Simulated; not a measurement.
# Ba2I2H2, a composed functional: a self-consistent calculation at fixed positions

Program: an electronic-structure code (development build), plane waves with its own PAW datasets. The cell is a crystal's, with a point defect. It was generated, and needn't be a real material. It carries a charge of +2 e.

## Input

Lengths are in Å, energies in eV and positions fractional. Keys for the starting density, mixing and convergence are left out.

```yaml
crystal:
  lattice:
    - [4.822351, 0.005652, 0.023002]
    - [0.005652, 4.933765, -0.016288]
    - [0.037481, -0.02654, 7.951211]
  atoms:
    - { symbol: Ba, position: [0.988596, 0.535874, 0.197807] }
    - { symbol: Ba, position: [0.523084, 0.990686, 0.801042] }
    - { symbol: I, position: [0.012901, 0.013449, 0.986789] }
    - { symbol: H, position: [0.533326, 0.497335, 0.000151] }
    - { symbol: H, position: [0.968929, 0.497402, 0.682439] }
    - { symbol: I, position: [0.496039, 0.033152, 0.323067] }
kpoints:
  mp_grid: { grid: [2, 2, 1], shift: [0, 0, 0] }
magnetization:
  spin_polarized: false
scf:
  occupations: { method: fermi_dirac }
hamiltonian:
  pseudopotentials: { kind: paw }
  xc:
    exchange: pbe
    correlation: pbe
    exx: { coeff: 0.18, omega: 0.265 }
total_charge: 2
basis:
  ecutwfc: 420
```

## Result

The hybrid ran on the mesh above. Its free energy and density were then corrected to a 4×4×3 mesh, by adding the change that a PBE run showed between the two meshes.

- Free energy: -26983.4504 eV per cell, -4497.2417 eV per atom (its zero depends on the PAW datasets)
- Valence electrons: 54
- k-points at the start of the run: 4
- Spin: not polarised

Electrons near each atom are the smooth valence density's integral over a sphere (radii in Å: Ba 1.40, I 1.40, H 0.66). The spheres may overlap, only waves up to 11 Å⁻¹ are summed, and the values aren't ionic charges.

| Atom | Electrons |
|---|---|
| Ba 1 | 7.33 |
| Ba 2 | 7.38 |
| I 3 | 15.28 |
| H 4 | 0.52 |
| H 5 | 0.40 |
| I 6 | 14.94 |

Long-wave Fourier components of the smooth valence density, as the integral over the cell of the density times exp(-iG·r), in electrons:

| h k l | d, Å | Re | Im |
|---|---|---|---|
| 0 0 1 | 7.951 | 14.5 | -11.9 |
| 0 1 0 | 4.934 | 25.6 | -2.26 |
| 1 0 0 | 4.822 | -0.06 | 0.25 |
| 0 1 -1 | 4.205 | 8.01 | 1.19 |
| 0 1 1 | 4.180 | 5.18 | -0.01 |
| 1 0 1 | 4.141 | 16.4 | 2.63 |
| 1 0 -1 | 4.106 | 17.7 | -3.38 |
| 0 0 2 | 3.975 | -3.05 | 11.3 |
| 1 1 0 | 3.453 | -8.28 | 0.92 |
| 1 -1 0 | 3.445 | -7.78 | -3.24 |
| 1 -1 1 | 3.174 | 9.87 | 10.3 |
| 1 1 1 | 3.169 | 15.8 | 7.19 |
| 1 1 -1 | 3.164 | 11.3 | -11.9 |
| 1 -1 -1 | 3.147 | 17.4 | -8.51 |

This state isn't known to be the ground state.
